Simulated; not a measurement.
# Cd2O2Cl2H2, PBE: a self-consistent calculation at fixed positions

Program: an electronic-structure code (development build), plane waves with its own PAW datasets. The cell is disordered. It was generated, and needn't be a real material.

## Input

Lengths are in Å, energies in eV and positions fractional. Keys for the starting density, mixing and convergence are left out.

```yaml
crystal:
  lattice:
    - [5.230933, -0.058855, 0.460077]
    - [-0.199757, 4.60467, 0.282691]
    - [-0.22422, -0.697267, 5.019224]
  atoms:
    - { symbol: Cd, position: [0.209496, 0.227698, 0.315221] }
    - { symbol: Cd, position: [0.94203, 0.684147, 0.981707] }
    - { symbol: O, position: [0.683768, 0.163754, 0.063347] }
    - { symbol: O, position: [0.019401, 0.732193, 0.482232] }
    - { symbol: Cl, position: [0.660269, 0.286978, 0.626095] }
    - { symbol: Cl, position: [0.423858, 0.781179, 0.657895] }
    - { symbol: H, position: [0.748363, 0.957618, 0.344771] }
    - { symbol: H, position: [0.504616, 0.79912, 0.056726] }
kpoints:
  mp_grid: { grid: [4, 4, 4], shift: [0.5, 0.5, 0.0] }
magnetization:
  spin_polarized: false
scf:
  occupations: { method: fermi_dirac }
  lower_state_search: "off"
hamiltonian:
  pseudopotentials: { kind: paw }
  xc: pbe
basis:
  ecutwfc: 420
```

## Result

- Free energy: -19825.5437 eV per cell, -2478.1930 eV per atom (its zero depends on the PAW datasets)
- Energy extrapolated to zero smearing: -19825.4703 eV per cell
- Valence electrons: 68
- k-points at the start of the run: 32
- Spin: not polarised

Electrons near each atom are the smooth valence density's integral over a sphere (radii in Å: Cd 1.40, O 0.95, Cl 1.28, H 0.66). The spheres may overlap, only waves up to 11 Å⁻¹ are summed, and the values aren't ionic charges.

| Atom | Electrons |
|---|---|
| Cd 1 | 18.39 |
| Cd 2 | 18.44 |
| O 3 | 5.33 |
| O 4 | 5.36 |
| Cl 5 | 6.13 |
| Cl 6 | 6.13 |
| H 7 | 0.42 |
| H 8 | 0.44 |

Long-wave Fourier components of the smooth valence density, as its integral over the cell times exp(-iG·r), in electrons:

| h k l | d, Å | Re | Im |
|---|---|---|---|
| 1 0 0 | 5.241 | 14.8 | -3.09 |
| 0 0 1 | 5.054 | 3.10 | -8.79 |
| 0 1 0 | 4.600 | -1.41 | 0.51 |
| 1 0 1 | 3.714 | -3.80 | 7.60 |
| 1 0 -1 | 3.566 | 21.1 | 20.0 |
| 1 -1 0 | 3.538 | 2.33 | -15.7 |
| 0 1 -1 | 3.532 | 12.5 | 15.7 |
| 1 1 0 | 3.381 | -16.0 | 10.8 |
| 0 1 1 | 3.285 | -19.2 | 7.38 |
| 1 -1 1 | 3.019 | -3.58 | -22.8 |
| 1 1 -1 | 2.846 | -3.09 | -1.74 |
| 1 -1 -1 | 2.791 | -8.80 | 4.95 |
| 1 1 1 | 2.776 | -6.39 | 21.9 |
| 2 0 0 | 2.620 | 0.11 | -1.86 |

This state isn't known to be the ground state.
